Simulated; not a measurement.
# BiTa, PBE: a self-consistent calculation at fixed positions

Program: an electronic-structure code (development build), plane waves with its own PAW datasets. The system is an isolated atom, molecule or cluster in a periodic box.

## Input

Lengths are in Å, energies in eV and positions fractional. Keys for the starting density, mixing and convergence are left out.

```yaml
crystal:
  lattice:
    - [13.539466, 0.0, 0.0]
    - [0.0, 14.150584, 0.0]
    - [0.0, 0.0, 11.15144]
  atoms:
    - { symbol: Bi, position: [0.393472372, 0.382306708, 0.491118252], spin: 3.0 }
    - { symbol: Ta, position: [0.606527628, 0.617693292, 0.508881748], spin: 3.0 }
kpoints:
  mp_grid: { grid: [1, 1, 1], shift: [0.0, 0.0, 0.0] }
magnetization:
  spin_polarized: true
scf:
  occupations: { method: fermi_dirac }
hamiltonian:
  pseudopotentials: { kind: paw }
  xc: pbe
basis:
  ecutwfc: 420
```

## Result

- Free energy: -22318.4134 eV per cell, -11159.2067 eV per atom (its zero depends on the PAW datasets)
- Energy extrapolated to zero smearing: -22318.3200 eV per cell
- Valence electrons: 28
- k-points at the start of the run: 1
- Spin: collinear
- Total spin moment of the cell: about 6.0 μB

Electrons near each atom are the smooth valence density's integral over a sphere (radii in Å: Bi 1.40, Ta 1.40). The spheres may overlap, only waves up to 11 Å⁻¹ are summed, and the values aren't ionic charges. The spin moments are the program's own, from other spheres that don't overlap.

| Atom | Electrons | Spin moment, μB |
|---|---|---|
| Bi 1 | 12.66 | 2.14 |
| Ta 2 | 10.74 | 2.97 |

Long-wave Fourier components of the smooth valence density, as its integral over the cell times exp(-iG·r), in electrons:

| h k l | d, Å | Re | Im |
|---|---|---|---|
| 0 1 0 | 14.151 | -19.9 | -1.38 |
| 1 0 0 | 13.540 | -21.1 | -1.26 |
| 0 0 1 | 11.151 | -26.3 | -0.11 |
| 1 1 0 | 9.783 | 4.24 | 1.98 |
| 1 -1 0 | 9.783 | 25.8 | -0.14 |
| 0 1 1 | 8.759 | 17.8 | 1.42 |
| 0 1 -1 | 8.759 | 19.7 | 1.25 |
| 1 0 1 | 8.608 | 19.0 | 1.31 |
| 1 0 -1 | 8.608 | 20.7 | 1.14 |
| 1 1 1 | 7.354 | -2.65 | -1.93 |
| 1 1 -1 | 7.354 | -5.34 | -1.89 |
| 1 -1 1 | 7.354 | -24.5 | 0.03 |
| 1 -1 -1 | 7.354 | -24.3 | 0.24 |
| 0 2 0 | 7.075 | 2.28 | 1.92 |

This state isn't known to be the ground state.
